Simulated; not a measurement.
# TmBr2, BLYP: a self-consistent calculation at fixed positions

Program: an electronic-structure code (development build), plane waves with its own PAW datasets. The system is an isolated atom, molecule or cluster in a periodic box.

## Input

Lengths are in Å, energies in eV and positions fractional. Keys for the starting density, mixing and convergence are left out.

```yaml
crystal:
  lattice:
    - [12.921549, 0.0, 0.0]
    - [0.0, 12.921549, 0.0]
    - [0.0, 0.0, 12.921549]
  atoms:
    - { symbol: Tm, position: [0.5, 0.5, 0.5] }
    - { symbol: Br, position: [0.694670348, 0.5, 0.635048762] }
    - { symbol: Br, position: [0.305329652, 0.5, 0.635048762] }
kpoints:
  mp_grid: { grid: [1, 1, 1], shift: [0.0, 0.0, 0.0] }
magnetization:
  spin_polarized: false
scf:
  occupations: { method: fermi_dirac }
  lower_state_search: "off"
hamiltonian:
  pseudopotentials: { kind: paw }
  xc: blyp
basis:
  ecutwfc: 420
```

## Result

- Free energy: -18526.9842 eV per cell, -6175.6614 eV per atom (its zero depends on the PAW datasets)
- Energy extrapolated to zero smearing: -18526.8011 eV per cell
- Valence electrons: 37
- k-points at the start of the run: 1
- Spin: not polarised

Electrons near each atom are the smooth valence density's integral over a sphere (radii in Å: Tm 1.40, Br 1.40). The spheres may overlap, only waves up to 11 Å⁻¹ are summed, and the values aren't ionic charges.

| Atom | Electrons |
|---|---|
| Tm 1 | 20.72 |
| Br 2 | 5.97 |
| Br 3 | 5.97 |

Long-wave Fourier components of the smooth valence density, as its integral over the cell times exp(-iG·r), in electrons:

| h k l | d, Å | Re | Im |
|---|---|---|---|
| 0 0 1 | 12.921 | -31.0 | 10.7 |
| 0 1 0 | 12.921 | -35.8 | 0.00 |
| 1 0 0 | 12.921 | -26.4 | 0.00 |
| 0 1 1 | 9.137 | 30.1 | -10.1 |
| 0 1 -1 | 9.137 | 30.1 | 10.1 |
| 1 0 1 | 9.137 | 24.1 | -3.62 |
| 1 0 -1 | 9.137 | 24.1 | 3.62 |
| 1 1 0 | 9.137 | 25.7 | 0.00 |
| 1 -1 0 | 9.137 | 25.7 | 0.00 |
| 1 1 1 | 7.460 | -23.6 | 3.41 |
| 1 1 -1 | 7.460 | -23.6 | -3.41 |
| 1 -1 1 | 7.460 | -23.6 | 3.41 |
| 1 -1 -1 | 7.460 | -23.6 | -3.41 |
| 0 0 2 | 6.461 | 18.9 | -12.2 |

This state isn't known to be the ground state.
